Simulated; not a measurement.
# CeSbPt, ωPBEh: a self-consistent calculation at fixed positions

Program: an electronic-structure code (development build), plane waves with its own PAW datasets. The cell is a known structure type with other elements put in, at an estimated volume. It was generated, and needn't be a real material.

## Input

Lengths are in Å, energies in eV and positions fractional. Keys for the starting density, mixing and convergence are left out.

```yaml
crystal:
  lattice:
    - [0.0, 3.35683824, 3.35683824]
    - [3.35683824, 0.0, 3.35683824]
    - [3.35683824, 3.35683824, 0.0]
  atoms:
    - { symbol: Ce, position: [0.5, 0.5, 0.5], spin: 1.0 }
    - { symbol: Sb, position: [0.0, 0.0, 0.0] }
    - { symbol: Pt, position: [0.25, 0.25, 0.25] }
kpoints:
  mp_grid: { grid: [5, 5, 5], shift: [0, 0, 0] }
magnetization:
  spin_polarized: true
scf:
  occupations: { method: fermi_dirac, width: 0.0637 }
hamiltonian:
  pseudopotentials: { kind: paw }
  xc: wpbeh
basis:
  ecutwfc: 420
```

## Result

- Free energy: -25577.5522 eV per cell, -8525.8507 eV per atom (its zero depends on the PAW datasets)
- Energy extrapolated to zero smearing: -25577.5522 eV per cell
- Valence electrons: 45
- k-points at the start of the run: 10
- Spin: collinear
- Total spin moment of the cell: about 1.0 μB

Electrons near each atom are the smooth valence density's integral over a sphere (radii in Å: Ce 1.40, Sb 1.40, Pt 1.40). The spheres may overlap, only waves up to 11 Å⁻¹ are summed, and the values aren't ionic charges. The spin moments are the program's own, from other spheres that don't overlap.

| Atom | Electrons | Spin moment, μB |
|---|---|---|
| Ce 1 | 9.40 | 0.96 |
| Sb 2 | 13.16 | -0.01 |
| Pt 3 | 17.13 | -0.02 |

Long-wave Fourier components of the smooth valence density, as the integral over the cell of the density times exp(-iG·r), in electrons:

| h k l | d, Å | Re | Im |
|---|---|---|---|
| 0 0 1 | 3.876 | 4.15 | -13.3 |
| 0 1 0 | 3.876 | 4.15 | -13.3 |
| 1 0 0 | 3.876 | 4.15 | -13.3 |
| 1 1 1 | 3.876 | 4.15 | 13.3 |
| 0 1 1 | 3.357 | 3.13 | 0.00 |
| 1 0 1 | 3.357 | 3.13 | 0.00 |
| 1 1 0 | 3.357 | 3.13 | 0.00 |
| 1 2 1 | 2.374 | 18.1 | 0.00 |
| 2 1 1 | 2.374 | 18.1 | 0.00 |
| 0 1 -1 | 2.374 | 18.1 | 0.00 |
| 1 0 -1 | 2.374 | 18.1 | 0.00 |
| 1 1 2 | 2.374 | 18.1 | 0.00 |
| 1 -1 0 | 2.374 | 18.1 | 0.00 |
| 0 1 2 | 2.024 | 4.31 | 6.41 |

This state isn't known to be the ground state. A hybrid can settle in a wrong state on a partly filled d or f shell, so these values are doubtful.
